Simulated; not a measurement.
# Ni4Mo, r2SCAN: a self-consistent calculation at fixed positions

Program: an electronic-structure code (development build), plane waves with its own PAW datasets. The cell is disordered. It was generated, and needn't be a real material.

## Input

Lengths are in Å, energies in eV and positions fractional. Keys for the starting density, mixing and convergence are left out.

```yaml
crystal:
  lattice:
    - [3.947033, 0.948796, 0.126829]
    - [-0.635579, 3.91224, 0.359419]
    - [-0.834177, -0.923875, 4.042739]
  atoms:
    - { symbol: Ni, position: [0.377939, 0.066239, 0.496805] }
    - { symbol: Ni, position: [0.943807, 0.041876, 0.771884] }
    - { symbol: Ni, position: [0.663424, 0.56378, 0.730646] }
    - { symbol: Ni, position: [0.797122, 0.760143, 0.279545] }
    - { symbol: Mo, position: [0.273127, 0.48539, 0.081338] }
kpoints:
  mp_grid: { grid: [5, 5, 5], shift: [0.5, 0.0, 0.5] }
magnetization:
  spin_polarized: false
scf:
  occupations: { method: fermi_dirac, width: 0.0307 }
  lower_state_search: "off"
hamiltonian:
  pseudopotentials: { kind: paw }
  xc: r2scan
basis:
  ecutwfc: 500
```

## Result

- Free energy: -28345.7269 eV per cell, -5669.1454 eV per atom (its zero depends on the PAW datasets)
- Energy extrapolated to zero smearing: -28345.7176 eV per cell
- Valence electrons: 86
- k-points at the start of the run: 63
- Spin: not polarised

Electrons near each atom are the smooth valence density's integral over a sphere (radii in Å: Ni 1.38, Mo 1.40). The spheres may overlap, only waves up to 11 Å⁻¹ are summed, and the values aren't ionic charges.

| Atom | Electrons |
|---|---|
| Ni 1 | 17.93 |
| Ni 2 | 18.06 |
| Ni 3 | 18.15 |
| Ni 4 | 18.08 |
| Mo 5 | 12.61 |

Long-wave Fourier components of the smooth valence density, as the integral over the cell of the density times exp(-iG·r), in electrons:

| h k l | d, Å | Re | Im |
|---|---|---|---|
| 0 0 1 | 4.119 | -9.29 | 10.2 |
| 1 0 0 | 3.962 | -1.51 | 12.7 |
| 0 1 0 | 3.954 | 5.88 | 10.1 |
| 1 0 -1 | 3.206 | 18.7 | -3.15 |
| 0 1 -1 | 2.978 | -26.9 | -1.86 |
| 1 1 0 | 2.884 | -9.45 | -4.65 |
| 0 1 1 | 2.742 | -4.19 | 4.15 |
| 1 -1 0 | 2.721 | 30.3 | -8.41 |
| 1 1 -1 | 2.638 | -2.89 | -15.2 |
| 1 0 1 | 2.599 | 3.54 | 2.53 |
| 1 -1 -1 | 2.365 | 3.81 | 10.8 |
| 1 -1 1 | 2.186 | 3.19 | 23.7 |
| 1 1 1 | 2.158 | 30.0 | 31.6 |
| 0 0 2 | 2.059 | -17.6 | 0.80 |

This state isn't known to be the ground state. Spin polarisation was switched off, and a magnetic state may lie much lower.
